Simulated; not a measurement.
# Re, PBE: a self-consistent calculation at fixed positions

Program: an electronic-structure code (development build), plane waves with its own PAW datasets. The cell is a known structure type with other elements put in, then strained and with its atoms displaced. It was generated, and needn't be a real material.

## Input

Lengths are in Å, energies in eV and positions fractional. Keys for the starting density, mixing and convergence are left out.

```yaml
crystal:
  lattice:
    - [-0.006594, 2.054895, 2.064557]
    - [2.058871, 0.004068, 2.053894]
    - [2.082874, 2.068235, -0.019935]
  atoms:
    - { symbol: Re, position: [0.012259, 0.942468, 0.952201] }
kpoints:
  mp_grid: { grid: [7, 7, 7], shift: [0.5, 0.5, 0.5] }
magnetization:
  spin_polarized: false
scf:
  occupations: { method: fermi_dirac }
  lower_state_search: "off"
hamiltonian:
  pseudopotentials: { kind: paw }
  xc: pbe
basis:
  ecutwfc: 420
```

## Result

- Free energy: -10867.6256 eV per cell, -10867.6256 eV per atom (its zero depends on the PAW datasets)
- Energy extrapolated to zero smearing: -10867.6058 eV per cell
- Valence electrons: 15
- k-points at the start of the run: 172
- Spin: not polarised

Electrons near each atom are the smooth valence density's integral over a sphere (radii in Å: Re 1.40). The spheres may overlap, only waves up to 11 Å⁻¹ are summed, and the values aren't ionic charges.

| Atom | Electrons |
|---|---|
| Re 1 | 13.43 |

Long-wave Fourier components of the smooth valence density, as its integral over the cell times exp(-iG·r), in electrons:

| h k l | d, Å | Re | Im |
|---|---|---|---|
| 0 0 1 | 2.409 | 5.87 | 1.82 |
| 1 0 0 | 2.389 | 6.04 | -0.47 |
| 1 1 1 | 2.379 | 5.01 | 3.32 |
| 0 1 0 | 2.373 | 5.61 | 2.12 |
| 0 1 1 | 2.074 | 3.78 | 2.94 |
| 1 1 0 | 2.069 | 4.57 | 1.34 |
| 1 0 1 | 2.059 | 4.61 | 1.05 |
| 1 0 -1 | 1.476 | 2.08 | -0.82 |
| 1 1 2 | 1.468 | 1.39 | 1.70 |
| 0 1 -1 | 1.463 | 2.18 | 0.13 |
| 2 1 1 | 1.456 | 1.87 | 1.04 |
| 1 -1 0 | 1.455 | 1.94 | -0.91 |
| 1 2 1 | 1.454 | 1.25 | 1.73 |
| 0 1 2 | 1.258 | 0.68 | 0.98 |

This state isn't known to be the ground state.
